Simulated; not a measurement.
# Ce2B12, PBE: a self-consistent calculation at fixed positions

Program: an electronic-structure code (development build), plane waves with its own PAW datasets. The cell is strained, with displaced atoms. It was generated, and needn't be a real material.

## Input

Lengths are in Å, energies in eV and positions fractional. Keys for the starting density, mixing and convergence are left out.

```yaml
crystal:
  lattice:
    - [8.5379, -0.026408, -0.006226]
    - [-0.013204, 4.244616, 0.015579]
    - [-0.003113, 0.015579, 4.266978]
  atoms:
    - { symbol: Ce, position: [0.252732, 0.504507, 0.512381] }
    - { symbol: Ce, position: [0.75527, 0.493077, 0.490035] }
    - { symbol: B, position: [0.005257, 0.994388, 0.298198] }
    - { symbol: B, position: [0.505905, 0.000503, 0.322731] }
    - { symbol: B, position: [0.991229, 0.009001, 0.712598] }
    - { symbol: B, position: [0.510203, 0.98256, 0.728903] }
    - { symbol: B, position: [0.143066, 0.002864, 0.00831] }
    - { symbol: B, position: [0.6576, 0.984679, 0.019966] }
    - { symbol: B, position: [0.350577, 0.020623, 0.035676] }
    - { symbol: B, position: [0.849026, 0.007137, 0.988171] }
    - { symbol: B, position: [0.003925, 0.302004, 4.3e-05] }
    - { symbol: B, position: [0.503919, 0.276269, 0.014228] }
    - { symbol: B, position: [0.004753, 0.703806, 0.014454] }
    - { symbol: B, position: [0.489994, 0.690448, 0.999102] }
kpoints:
  mp_grid: { grid: [2, 4, 4], shift: [0.0, 0.0, 0.0] }
magnetization:
  spin_polarized: false
scf:
  occupations: { method: fermi_dirac }
  lower_state_search: "off"
hamiltonian:
  pseudopotentials: { kind: paw }
  xc: pbe
basis:
  ecutwfc: 420
```

## Result

- Free energy: -15028.0677 eV per cell, -1073.4334 eV per atom (its zero depends on the PAW datasets)
- Energy extrapolated to zero smearing: -15027.8400 eV per cell
- Valence electrons: 60
- k-points at the start of the run: 20
- Spin: not polarised

Electrons near each atom are the smooth valence density's integral over a sphere (radii in Å: Ce 1.40, B 1.15). The spheres may overlap, only waves up to 11 Å⁻¹ are summed, and the values aren't ionic charges.

| Atom | Electrons |
|---|---|
| Ce 1 | 9.22 |
| Ce 2 | 9.23 |
| B 3 | 3.40 |
| B 4 | 3.31 |
| B 5 | 3.43 |
| B 6 | 3.46 |
| B 7 | 3.49 |
| B 8 | 3.39 |
| B 9 | 3.31 |
| B 10 | 3.45 |
| B 11 | 3.44 |
| B 12 | 3.50 |
| B 13 | 3.44 |
| B 14 | 3.27 |

Long-wave Fourier components of the smooth valence density, as the integral over the cell of the density times exp(-iG·r), in electrons:

| h k l | d, Å | Re | Im |
|---|---|---|---|
| 1 0 0 | 8.538 | 0.35 | 0.24 |
| 2 0 0 | 4.269 | -0.33 | 0.34 |
| 0 0 1 | 4.267 | -0.05 | -0.70 |
| 0 1 0 | 4.245 | -0.09 | -0.23 |
| 1 0 -1 | 3.819 | -0.21 | -0.31 |
| 1 0 1 | 3.815 | 0.51 | 0.09 |
| 1 -1 0 | 3.810 | -0.40 | 0.58 |
| 1 1 0 | 3.791 | 0.23 | 0.29 |
| 0 1 1 | 3.020 | 11.5 | -0.47 |
| 2 0 -1 | 3.020 | 11.7 | -0.50 |
| 2 -1 0 | 3.019 | 11.2 | -0.84 |
| 2 0 1 | 3.016 | 11.2 | -0.45 |
| 2 1 0 | 3.001 | 11.4 | -0.57 |
| 0 1 -1 | 2.998 | 11.5 | 0.11 |

This state isn't known to be the ground state. Spin polarisation was switched off, and a magnetic state may lie much lower.
